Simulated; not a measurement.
# Li2Be2B2O6, a composed functional: a self-consistent calculation at fixed positions

Program: an electronic-structure code (development build), plane waves with its own PAW datasets. The cell is strained, with displaced atoms. It was generated, and needn't be a real material.

## Input

Lengths are in Å, energies in eV and positions fractional. Keys for the starting density, mixing and convergence are left out.

```yaml
crystal:
  lattice:
    - [4.781383, 0.057309, -0.031826]
    - [2.397434, 4.044653, 0.011161]
    - [1.862818, 1.519487, 5.325606]
  atoms:
    - { symbol: Li, position: [0.769344, 0.122521, 0.167575] }
    - { symbol: Li, position: [0.2376, 0.899426, 0.85284] }
    - { symbol: Be, position: [0.335744, 0.75827, 0.340036] }
    - { symbol: Be, position: [0.628574, 0.272528, 0.657685] }
    - { symbol: B, position: [0.076937, 0.402561, 0.265878] }
    - { symbol: B, position: [0.955548, 0.572987, 0.722306] }
    - { symbol: O, position: [0.150276, 0.669229, 0.205006] }
    - { symbol: O, position: [0.876482, 0.31689, 0.804537] }
    - { symbol: O, position: [0.327766, 0.105187, 0.24252] }
    - { symbol: O, position: [0.682092, 0.893666, 0.73512] }
    - { symbol: O, position: [0.240085, 0.576793, 0.669328] }
    - { symbol: O, position: [0.716901, 0.406073, 0.35234] }
kpoints:
  mp_grid: { grid: [5, 5, 4], shift: [0.0, 0.0, 0.5] }
magnetization:
  spin_polarized: false
scf:
  occupations: { method: fermi_dirac, width: 0.032 }
  lower_state_search: "off"
hamiltonian:
  pseudopotentials: { kind: paw }
  xc: { exchange: r2scan, correlation: pbe }
basis:
  ecutwfc: 500
```

## Result

- Free energy: -4337.1095 eV per cell, -361.4258 eV per atom (its zero depends on the PAW datasets)
- Energy extrapolated to zero smearing: -4337.1095 eV per cell
- Valence electrons: 52
- k-points at the start of the run: 50
- Spin: not polarised

Electrons near each atom are the smooth valence density's integral over a sphere (radii in Å: Li 1.40, Be 1.31, B 1.15, O 0.95). The spheres may overlap, only waves up to 11 Å⁻¹ are summed, and the values aren't ionic charges.

| Atom | Electrons |
|---|---|
| Li 1 | 3.68 |
| Li 2 | 3.76 |
| Be 3 | 4.46 |
| Be 4 | 4.31 |
| B 5 | 4.93 |
| B 6 | 5.85 |
| O 7 | 6.02 |
| O 8 | 6.04 |
| O 9 | 6.08 |
| O 10 | 5.99 |
| O 11 | 6.09 |
| O 12 | 5.89 |

Long-wave Fourier components of the smooth valence density, as its integral over the cell times exp(-iG·r), in electrons:

| h k l | d, Å | Re | Im |
|---|---|---|---|
| 0 0 1 | 5.328 | -2.12 | 0.18 |
| 1 0 0 | 4.041 | 3.78 | -0.87 |
| 1 1 1 | 3.923 | -1.69 | -2.95 |
| 0 1 0 | 3.859 | -4.74 | -1.06 |
| 1 1 0 | 3.777 | 1.73 | 1.02 |
| 0 1 1 | 3.640 | 0.79 | -0.51 |
| 1 0 1 | 3.470 | -3.53 | 0.58 |
| 1 0 -1 | 3.017 | 8.23 | -2.93 |
| 0 1 -1 | 2.781 | 8.42 | 0.08 |
| 1 1 2 | 2.770 | 17.9 | 0.75 |
| 0 0 2 | 2.664 | -22.1 | -0.27 |
| 1 1 -1 | 2.620 | 0.35 | 0.49 |
| 0 1 2 | 2.546 | 5.74 | -0.65 |
| 1 0 2 | 2.388 | -8.34 | 1.21 |

This state isn't known to be the ground state.
